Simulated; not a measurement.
# BeSe, PBE: a self-consistent calculation at fixed positions

Program: an electronic-structure code (development build), plane waves with its own PAW datasets. The cell is a known structure type with other elements put in, at an estimated volume. It was generated, and needn't be a real material.

## Input

Lengths are in Å, energies in eV and positions fractional. Keys for the starting density, mixing and convergence are left out.

```yaml
crystal:
  lattice:
    - [0.0, 2.532811, 2.532811]
    - [2.532811, 0.0, 2.532811]
    - [2.532811, 2.532811, 0.0]
  atoms:
    - { symbol: Be, position: [0.0, 0.0, 0.0] }
    - { symbol: Se, position: [0.25, 0.25, 0.25] }
kpoints:
  mp_grid: { grid: [6, 6, 6], shift: [0.0, 0.0, 0.0] }
magnetization:
  spin_polarized: false
scf:
  occupations: { method: fermi_dirac, width: 0.0103 }
  lower_state_search: "off"
hamiltonian:
  pseudopotentials: { kind: paw }
  xc: pbe
basis:
  ecutwfc: 420
```

## Result

- Free energy: -5563.3963 eV per cell, -2781.6981 eV per atom (its zero depends on the PAW datasets)
- Energy extrapolated to zero smearing: -5563.3963 eV per cell
- Valence electrons: 18
- k-points at the start of the run: 16
- Spin: not polarised

Electrons near each atom are the smooth valence density's integral over a sphere (radii in Å: Be 1.31, Se 1.40). The spheres may overlap, only waves up to 11 Å⁻¹ are summed, and the values aren't ionic charges.

| Atom | Electrons |
|---|---|
| Be 1 | 2.29 |
| Se 2 | 15.32 |

Long-wave Fourier components of the smooth valence density, as its integral over the cell times exp(-iG·r), in electrons:

| h k l | d, Å | Re | Im |
|---|---|---|---|
| 0 0 1 | 2.925 | 0.54 | -10.8 |
| 0 1 0 | 2.925 | 0.54 | -10.8 |
| 1 0 0 | 2.925 | 0.54 | -10.8 |
| 1 1 1 | 2.925 | 0.54 | 10.8 |
| 0 1 1 | 2.533 | -9.34 | 0.00 |
| 1 0 1 | 2.533 | -9.34 | 0.00 |
| 1 1 0 | 2.533 | -9.34 | 0.00 |
| 0 1 -1 | 1.791 | 6.90 | 0.00 |
| 1 0 -1 | 1.791 | 6.90 | 0.00 |
| 1 1 2 | 1.791 | 6.90 | 0.00 |
| 1 2 1 | 1.791 | 6.90 | 0.00 |
| 1 -1 0 | 1.791 | 6.90 | 0.00 |
| 2 1 1 | 1.791 | 6.90 | 0.00 |
| 0 1 2 | 1.527 | -0.11 | 5.68 |

This state isn't known to be the ground state.
